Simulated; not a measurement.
# As3SbNd2Ni4, PBE: a self-consistent calculation at fixed positions

Program: an electronic-structure code (development build), plane waves with its own PAW datasets. The cell is a crystal's, with a point defect. It was generated, and needn't be a real material.

## Input

Lengths are in Å, energies in eV and positions fractional. Keys for the starting density, mixing and convergence are left out.

```yaml
crystal:
  lattice:
    - [4.158987, 0.002467, 0.011349]
    - [0.002467, 4.165513, -0.014062]
    - [0.027651, -0.03426, 10.136232]
  atoms:
    - { symbol: As, position: [0.739204, 0.250338, 0.500897] }
    - { symbol: Sb, position: [0.2673, 0.757731, 0.504052] }
    - { symbol: As, position: [0.245218, 0.24938, 0.878791] }
    - { symbol: As, position: [0.734573, 0.744972, 0.121353] }
    - { symbol: Nd, position: [0.256248, 0.247877, 0.239959] }
    - { symbol: Nd, position: [0.756303, 0.772453, 0.746659] }
    - { symbol: Ni, position: [0.748854, 0.259948, 0.999432] }
    - { symbol: Ni, position: [0.238107, 0.762348, 0.995909] }
    - { symbol: Ni, position: [0.235147, 0.246743, 0.630773] }
    - { symbol: Ni, position: [0.747068, 0.744367, 0.368632] }
kpoints:
  mp_grid: { grid: [4, 4, 2], shift: [0.0, 0.5, 0.0] }
magnetization:
  spin_polarized: false
scf:
  occupations: { method: fermi_dirac }
  lower_state_search: "off"
hamiltonian:
  pseudopotentials: { kind: paw }
  xc: pbe
basis:
  ecutwfc: 420
```

## Result

- Free energy: -59077.6751 eV per cell, -5907.7675 eV per atom (its zero depends on the PAW datasets)
- Energy extrapolated to zero smearing: -59077.0142 eV per cell
- Valence electrons: 160
- k-points at the start of the run: 16
- Spin: not polarised

Electrons near each atom are the smooth valence density's integral over a sphere (radii in Å: As 1.40, Sb 1.40, Nd 1.40, Ni 1.38). The spheres may overlap, only waves up to 11 Å⁻¹ are summed, and the values aren't ionic charges.

| Atom | Electrons |
|---|---|
| As 1 | 14.34 |
| Sb 2 | 13.52 |
| As 3 | 14.35 |
| As 4 | 14.34 |
| Nd 5 | 11.52 |
| Nd 6 | 11.54 |
| Ni 7 | 17.82 |
| Ni 8 | 17.81 |
| Ni 9 | 18.02 |
| Ni 10 | 17.93 |

Long-wave Fourier components of the smooth valence density, as its integral over the cell times exp(-iG·r), in electrons:

| h k l | d, Å | Re | Im |
|---|---|---|---|
| 0 0 1 | 10.136 | 4.05 | 0.93 |
| 0 0 2 | 5.068 | 35.3 | -1.58 |
| 0 1 0 | 4.165 | 1.60 | -0.96 |
| 1 0 0 | 4.159 | -0.61 | 0.94 |
| 0 1 -1 | 3.862 | -21.0 | -1.82 |
| 1 0 1 | 3.855 | 23.2 | 1.25 |
| 0 1 1 | 3.844 | 20.3 | 2.28 |
| 1 0 -1 | 3.840 | -20.0 | -4.62 |
| 0 0 3 | 3.379 | 15.6 | 2.21 |
| 0 1 -2 | 3.229 | 7.55 | -0.83 |
| 1 0 2 | 3.224 | -8.34 | 0.94 |
| 0 1 2 | 3.207 | -8.46 | -1.73 |
| 1 0 -2 | 3.206 | 6.59 | 1.14 |
| 1 1 0 | 2.945 | -13.7 | -4.09 |

This state isn't known to be the ground state.
